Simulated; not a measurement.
# Cd4Zr2S6, PBE: a self-consistent calculation at fixed positions

Program: an electronic-structure code (development build), plane waves with its own PAW datasets. The cell is a slab in vacuum. It was generated, and needn't be a real material.

## Input

Lengths are in Å, energies in eV and positions fractional. Keys for the starting density, mixing and convergence are left out.

```yaml
crystal:
  lattice:
    - [3.712608, 0.0, 0.0]
    - [-0.210699, -7.513232, 0.0]
    - [0.0, 0.0, 19.900788]
  atoms:
    - { symbol: Cd, position: [0.245106, 0.027591, 0.123306] }
    - { symbol: Cd, position: [0.721502, 0.766029, 0.474598] }
    - { symbol: Cd, position: [0.243794, 0.649539, 0.303642] }
    - { symbol: Cd, position: [0.670766, 0.145257, 0.302257] }
    - { symbol: Zr, position: [0.235575, 0.251943, 0.451111] }
    - { symbol: Zr, position: [0.736386, 0.518953, 0.128355] }
    - { symbol: S, position: [0.217734, 0.986957, 0.390867] }
    - { symbol: S, position: [0.750876, 0.800893, 0.197454] }
    - { symbol: S, position: [0.241661, 0.405044, 0.188208] }
    - { symbol: S, position: [0.673, 0.396065, 0.395352] }
    - { symbol: S, position: [0.1906, 0.637869, 0.05279] }
    - { symbol: S, position: [0.773386, 0.305706, 0.029171] }
kpoints:
  mp_grid: { grid: [5, 3, 1], shift: [0.0, 0.0, 0.0] }
magnetization:
  spin_polarized: false
scf:
  occupations: { method: fermi_dirac }
  lower_state_search: "off"
hamiltonian:
  pseudopotentials: { kind: paw }
  xc: pbe
basis:
  ecutwfc: 420
```

## Result

- Free energy: -46800.0242 eV per cell, -3900.0020 eV per atom (its zero depends on the PAW datasets)
- Energy extrapolated to zero smearing: -46799.8568 eV per cell
- Valence electrons: 140
- k-points at the start of the run: 8
- Spin: not polarised

Electrons near each atom are the smooth valence density's integral over a sphere (radii in Å: Cd 1.40, Zr 1.40, S 1.32). The spheres may overlap, only waves up to 11 Å⁻¹ are summed, and the values aren't ionic charges.

| Atom | Electrons |
|---|---|
| Cd 1 | 18.41 |
| Cd 2 | 18.58 |
| Cd 3 | 18.52 |
| Cd 4 | 18.59 |
| Zr 5 | 10.28 |
| Zr 6 | 10.28 |
| S 7 | 5.37 |
| S 8 | 5.22 |
| S 9 | 5.52 |
| S 10 | 5.52 |
| S 11 | 5.24 |
| S 12 | 5.02 |

Long-wave Fourier components of the smooth valence density, as its integral over the cell times exp(-iG·r), in electrons:

| h k l | d, Å | Re | Im |
|---|---|---|---|
| 0 0 1 | 19.901 | -15.0 | -87.7 |
| 0 0 2 | 9.950 | 0.79 | 4.06 |
| 0 1 0 | 7.513 | 3.11 | 4.89 |
| 0 1 1 | 7.029 | -3.29 | -11.3 |
| 0 1 -1 | 7.029 | -2.13 | -5.59 |
| 0 0 3 | 6.634 | -9.00 | -27.9 |
| 0 1 2 | 5.996 | 1.48 | 3.35 |
| 0 1 -2 | 5.996 | -2.39 | 6.82 |
| 0 0 4 | 4.975 | -3.59 | -8.73 |
| 0 1 3 | 4.973 | -9.60 | -16.8 |
| 0 1 -3 | 4.973 | -2.40 | -7.30 |
| 0 1 4 | 4.148 | -9.94 | 13.0 |
| 0 1 -4 | 4.148 | -6.71 | 11.8 |
| 0 0 5 | 3.980 | -42.0 | -3.18 |

This state isn't known to be the ground state.
